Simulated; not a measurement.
# Rb3F6Co, a composed functional: a self-consistent calculation at fixed positions

Program: an electronic-structure code (development build), plane waves with its own PAW datasets. The cell is a slab in vacuum. It was generated, and needn't be a real material.

## Input

Lengths are in Å, energies in eV and positions fractional. Keys for the starting density, mixing and convergence are left out.

```yaml
crystal:
  lattice:
    - [6.341166, 0.0, 0.0]
    - [3.174363, 5.509902, 0.0]
    - [0.0, 0.0, 20.91302421]
  atoms:
    - { symbol: Rb, position: [0.185456, 0.175419, 0.59355472] }
    - { symbol: F, position: [0.999521, 0.54849, 0.53148774] }
    - { symbol: F, position: [0.734955, 0.143695, 0.41623727] }
    - { symbol: Rb, position: [0.214406, 0.223605, 0.41588946] }
    - { symbol: Rb, position: [0.537627, 0.505466, 0.53770821] }
    - { symbol: F, position: [0.162184, 0.844187, 0.47601715] }
    - { symbol: F, position: [0.754199, 0.05163, 0.54495735] }
    - { symbol: F, position: [0.597566, 0.845784, 0.48310187] }
    - { symbol: F, position: [0.969731, 0.681464, 0.40644528] }
    - { symbol: Co, position: [0.891731, 0.859053, 0.48113939] }
kpoints:
  mp_grid: { grid: [4, 3, 1], shift: [0.0, 0.0, 0.0] }
magnetization:
  spin_polarized: false
scf:
  occupations: { method: fermi_dirac, width: 0.0367 }
  lower_state_search: "off"
hamiltonian:
  pseudopotentials: { kind: paw }
  xc:
    exchange: { pbe: { weight: 1.0, kappa: 0.76, mu: 0.2787 } }
    correlation: pbe
efield:
  axis: 3
  dipole_correction: true
basis:
  ecutwfc: 420
```

## Result

- Free energy: -19928.7138 eV per cell, -1992.8714 eV per atom (its zero depends on the PAW datasets)
- Energy extrapolated to zero smearing: -19928.7045 eV per cell
- Valence electrons: 86
- k-points at the start of the run: 7
- Spin: not polarised

Electrons near each atom are the smooth valence density's integral over a sphere (radii in Å: Rb 1.40, F 0.96, Co 1.39). The spheres may overlap, only waves up to 11 Å⁻¹ are summed, and the values aren't ionic charges.

| Atom | Electrons |
|---|---|
| Rb 1 | 7.45 |
| F 2 | 6.68 |
| F 3 | 6.60 |
| Rb 4 | 7.46 |
| Rb 5 | 7.49 |
| F 6 | 6.80 |
| F 7 | 6.78 |
| F 8 | 6.70 |
| F 9 | 6.69 |
| Co 10 | 18.33 |

Long-wave Fourier components of the smooth valence density, as its integral over the cell times exp(-iG·r), in electrons:

| h k l | d, Å | Re | Im |
|---|---|---|---|
| 0 0 1 | 20.913 | -79.5 | -5.55 |
| 0 0 2 | 10.457 | 62.4 | 9.48 |
| 0 0 3 | 6.971 | -40.4 | -10.5 |
| 0 1 0 | 5.510 | 15.7 | 11.0 |
| 1 1 0 | 5.498 | -6.74 | 21.2 |
| 1 0 0 | 5.495 | 20.1 | 11.1 |
| 0 1 1 | 5.328 | -11.2 | -15.0 |
| 0 1 -1 | 5.328 | -18.5 | -9.91 |
| 1 1 1 | 5.317 | 11.9 | -19.5 |
| 1 1 -1 | 5.317 | -1.29 | -21.5 |
| 1 0 1 | 5.314 | -15.7 | -15.6 |
| 1 0 -1 | 5.314 | -20.8 | -7.54 |
| 0 0 4 | 5.228 | 19.9 | 8.42 |
| 0 1 2 | 4.875 | 6.01 | 21.4 |

This state isn't known to be the ground state.
